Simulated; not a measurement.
# Mo4O12, PBE: a self-consistent calculation at fixed positions

Program: an electronic-structure code (development build), plane waves with its own PAW datasets. The cell is strained, with displaced atoms. It was generated, and needn't be a real material.

## Input

Lengths are in Å, energies in eV and positions fractional. Keys for the starting density, mixing and convergence are left out.

```yaml
crystal:
  lattice:
    - [4.074714, 0.023543, -0.01222]
    - [0.082319, 13.876746, -0.065928]
    - [-0.011416, -0.017616, 3.726548]
  atoms:
    - { symbol: Mo, position: [0.072824, 0.093974, 0.312503] }
    - { symbol: Mo, position: [0.895974, 0.908982, 0.744772] }
    - { symbol: Mo, position: [0.621622, 0.406954, 0.749394] }
    - { symbol: Mo, position: [0.38798, 0.605402, 0.24122] }
    - { symbol: O, position: [0.074824, 0.257417, 0.272061] }
    - { symbol: O, position: [0.923488, 0.739805, 0.741613] }
    - { symbol: O, position: [0.561838, 0.253931, 0.80729] }
    - { symbol: O, position: [0.436528, 0.749267, 0.220203] }
    - { symbol: O, position: [0.603195, 0.088183, 0.243047] }
    - { symbol: O, position: [0.368728, 0.908467, 0.759717] }
    - { symbol: O, position: [0.104868, 0.413767, 0.725011] }
    - { symbol: O, position: [0.935708, 0.598245, 0.238324] }
    - { symbol: O, position: [0.027146, 0.929454, 0.292683] }
    - { symbol: O, position: [0.870629, 0.064322, 0.754877] }
    - { symbol: O, position: [0.531237, 0.577724, 0.720743] }
    - { symbol: O, position: [0.481551, 0.448094, 0.259572] }
kpoints:
  mp_grid: { grid: [5, 2, 5], shift: [0.0, 0.0, 0.0] }
magnetization:
  spin_polarized: false
scf:
  occupations: { method: fermi_dirac, width: 0.0585 }
  lower_state_search: "off"
hamiltonian:
  pseudopotentials: { kind: paw }
  xc: pbe
basis:
  ecutwfc: 420
```

## Result

- Free energy: -26617.1723 eV per cell, -1663.5733 eV per atom (its zero depends on the PAW datasets)
- Energy extrapolated to zero smearing: -26617.1304 eV per cell
- Valence electrons: 128
- k-points at the start of the run: 26
- Spin: not polarised

Electrons near each atom are the smooth valence density's integral over a sphere (radii in Å: Mo 1.40, O 0.95). The spheres may overlap, only waves up to 11 Å⁻¹ are summed, and the values aren't ionic charges.

| Atom | Electrons |
|---|---|
| Mo 1 | 12.64 |
| Mo 2 | 12.94 |
| Mo 3 | 12.55 |
| Mo 4 | 12.98 |
| O 5 | 5.25 |
| O 6 | 5.24 |
| O 7 | 5.27 |
| O 8 | 5.35 |
| O 9 | 5.59 |
| O 10 | 5.60 |
| O 11 | 5.56 |
| O 12 | 5.61 |
| O 13 | 5.76 |
| O 14 | 5.67 |
| O 15 | 5.70 |
| O 16 | 5.68 |

Long-wave Fourier components of the smooth valence density, as the integral over the cell of the density times exp(-iG·r), in electrons:

| h k l | d, Å | Re | Im |
|---|---|---|---|
| 0 1 0 | 13.876 | -0.12 | 2.21 |
| 0 2 0 | 6.938 | 18.9 | -1.94 |
| 0 3 0 | 4.625 | 4.76 | 0.26 |
| 1 0 0 | 4.074 | 1.37 | 3.42 |
| 1 1 0 | 3.922 | 30.4 | 3.08 |
| 1 -1 0 | 3.897 | 23.8 | 3.84 |
| 0 0 1 | 3.726 | -3.90 | 0.53 |
| 0 1 -1 | 3.607 | -3.40 | 0.93 |
| 0 1 1 | 3.590 | -1.80 | 1.74 |
| 1 2 0 | 3.531 | -2.90 | 4.10 |
| 1 -2 0 | 3.496 | 5.21 | 1.45 |
| 0 4 0 | 3.469 | -20.2 | 3.28 |
| 0 2 -1 | 3.296 | 28.2 | -0.78 |
| 0 2 1 | 3.270 | -36.5 | 2.44 |

This state isn't known to be the ground state.
